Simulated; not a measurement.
# S8P2Cd6, r2SCAN: a self-consistent calculation at fixed positions

Program: an electronic-structure code (development build), plane waves with its own PAW datasets. The cell is a known structure type with other elements put in, at an estimated volume. It was generated, and needn't be a real material.

## Input

Lengths are in Å, energies in eV and positions fractional. Keys for the starting density, mixing and convergence are left out.

```yaml
crystal:
  lattice:
    - [7.705914, 0.0, 0.0]
    - [0.0, 6.67465, 0.0]
    - [0.0, 0.0, 6.393032]
  atoms:
    - { symbol: S, position: [0.5, 0.35974, 0.13075] }
    - { symbol: S, position: [0.0, 0.64026, 0.63075] }
    - { symbol: S, position: [0.2565, 0.13423, 0.63259] }
    - { symbol: S, position: [0.2435, 0.86577, 0.13259] }
    - { symbol: S, position: [0.7435, 0.13423, 0.63259] }
    - { symbol: S, position: [0.7565, 0.86577, 0.13259] }
    - { symbol: P, position: [0.5, 0.67035, 0.9906] }
    - { symbol: P, position: [0.0, 0.32965, 0.4906] }
    - { symbol: Cd, position: [0.5, 0.35189, 0.49937] }
    - { symbol: Cd, position: [0.0, 0.64811, 0.99937] }
    - { symbol: S, position: [0.5, 0.68123, 0.65521] }
    - { symbol: S, position: [0.0, 0.31877, 0.15521] }
    - { symbol: Cd, position: [0.2536, 0.17207, 0.9864] }
    - { symbol: Cd, position: [0.2464, 0.82793, 0.4864] }
    - { symbol: Cd, position: [0.7464, 0.17207, 0.9864] }
    - { symbol: Cd, position: [0.7536, 0.82793, 0.4864] }
kpoints:
  mp_grid: { grid: [3, 3, 3], shift: [0.0, 0.0, 0.5] }
magnetization:
  spin_polarized: false
scf:
  occupations: { method: fermi_dirac }
  lower_state_search: "off"
hamiltonian:
  pseudopotentials: { kind: paw }
  xc: r2scan
basis:
  ecutwfc: 500
```

## Result

- Free energy: -58373.8368 eV per cell, -3648.3648 eV per atom (its zero depends on the PAW datasets)
- Energy extrapolated to zero smearing: -58373.7193 eV per cell
- Valence electrons: 178
- k-points at the start of the run: 8
- Spin: not polarised

Electrons near each atom are the smooth valence density's integral over a sphere (radii in Å: S 1.32, P 1.39, Cd 1.40). The spheres may overlap, only waves up to 11 Å⁻¹ are summed, and the values aren't ionic charges.

| Atom | Electrons |
|---|---|
| S 1 | 5.57 |
| S 2 | 5.57 |
| S 3 | 5.64 |
| S 4 | 5.64 |
| S 5 | 5.64 |
| S 6 | 5.64 |
| P 7 | 4.53 |
| P 8 | 4.53 |
| Cd 9 | 18.91 |
| Cd 10 | 18.91 |
| S 11 | 5.63 |
| S 12 | 5.63 |
| Cd 13 | 19.16 |
| Cd 14 | 19.16 |
| Cd 15 | 19.16 |
| Cd 16 | 19.16 |

Long-wave Fourier components of the smooth valence density, as its integral over the cell times exp(-iG·r), in electrons:

| h k l | d, Å | Re | Im |
|---|---|---|---|
| 0 1 0 | 6.675 | 11.6 | 0.00 |
| 1 1 0 | 5.045 | 0.00 | 22.1 |
| 1 -1 0 | 5.045 | 0.00 | -22.1 |
| 1 0 1 | 4.920 | 25.0 | -1.83 |
| 1 0 -1 | 4.920 | 25.0 | 1.83 |
| 0 1 1 | 4.617 | 2.86 | -26.3 |
| 0 1 -1 | 4.617 | -2.86 | -26.3 |
| 1 1 1 | 3.961 | -14.9 | -1.23 |
| 1 1 -1 | 3.961 | -14.9 | 1.23 |
| 1 -1 1 | 3.961 | -14.9 | -1.23 |
| 1 -1 -1 | 3.961 | -14.9 | 1.23 |
| 2 0 0 | 3.853 | -25.9 | 0.00 |
| 0 2 0 | 3.337 | -49.1 | 0.00 |
| 2 1 0 | 3.337 | -60.9 | 0.00 |

This state isn't known to be the ground state.
